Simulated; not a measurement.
# Si2Dy, r2SCAN: a self-consistent calculation at fixed positions

Program: an electronic-structure code (development build), plane waves with its own PAW datasets. The cell is strained, with displaced atoms. It was generated, and needn't be a real material.

## Input

Lengths are in Å, energies in eV and positions fractional. Keys for the starting density, mixing and convergence are left out.

```yaml
crystal:
  lattice:
    - [3.85426, -0.00903, -0.03059]
    - [-1.93495, 3.32558, 0.022595]
    - [-0.032826, 0.009046, 4.135673]
  atoms:
    - { symbol: Si, position: [0.332831, 0.671342, 0.522064] }
    - { symbol: Si, position: [0.724567, 0.369167, 0.468957] }
    - { symbol: Dy, position: [0.97852, 0.962182, 0.995407] }
kpoints:
  mp_grid: { grid: [5, 5, 4], shift: [0.5, 0.0, 0.5] }
magnetization:
  spin_polarized: false
scf:
  occupations: { method: methfessel_paxton, width: 0.0236 }
hamiltonian:
  pseudopotentials: { kind: paw }
  xc: r2scan
basis:
  ecutwfc: 500
```

## Result

- Free energy: -11892.6481 eV per cell, -3964.2160 eV per atom (its zero depends on the PAW datasets)
- Energy extrapolated to zero smearing: -11892.6482 eV per cell
- Valence electrons: 28
- k-points at the start of the run: 50
- Spin: not polarised

Electrons near each atom are the smooth valence density's integral over a sphere (radii in Å: Si 1.40, Dy 1.40). The spheres may overlap, only waves up to 11 Å⁻¹ are summed, and the values aren't ionic charges.

| Atom | Electrons |
|---|---|
| Si 1 | 3.97 |
| Si 2 | 3.98 |
| Dy 3 | 17.99 |

Long-wave Fourier components of the smooth valence density, as the integral over the cell of the density times exp(-iG·r), in electrons:

| h k l | d, Å | Re | Im |
|---|---|---|---|
| 0 0 1 | 4.135 | 11.2 | 0.32 |
| 1 -1 0 | 3.340 | 11.8 | -1.31 |
| 1 0 0 | 3.327 | 12.5 | 2.02 |
| 0 1 0 | 3.321 | 11.4 | 3.44 |
| 1 -1 -1 | 2.619 | 12.3 | -1.57 |
| 1 0 -1 | 2.607 | 11.4 | 1.17 |
| 0 1 1 | 2.595 | 11.4 | 2.90 |
| 0 1 -1 | 2.584 | 11.9 | 2.16 |
| 1 -1 1 | 2.578 | 11.7 | -0.84 |
| 1 0 1 | 2.578 | 11.6 | 1.73 |
| 0 0 2 | 2.068 | 9.06 | 0.52 |
| 2 -1 0 | 1.927 | 8.10 | 0.30 |
| 1 -2 0 | 1.924 | 7.64 | -2.74 |
| 1 1 0 | 1.916 | 7.46 | 3.01 |

A later search on this cell and these settings reached a state 4.2 meV per atom lower, so the state above isn't the ground state. Spin polarisation was switched off, and a magnetic state may lie much lower.
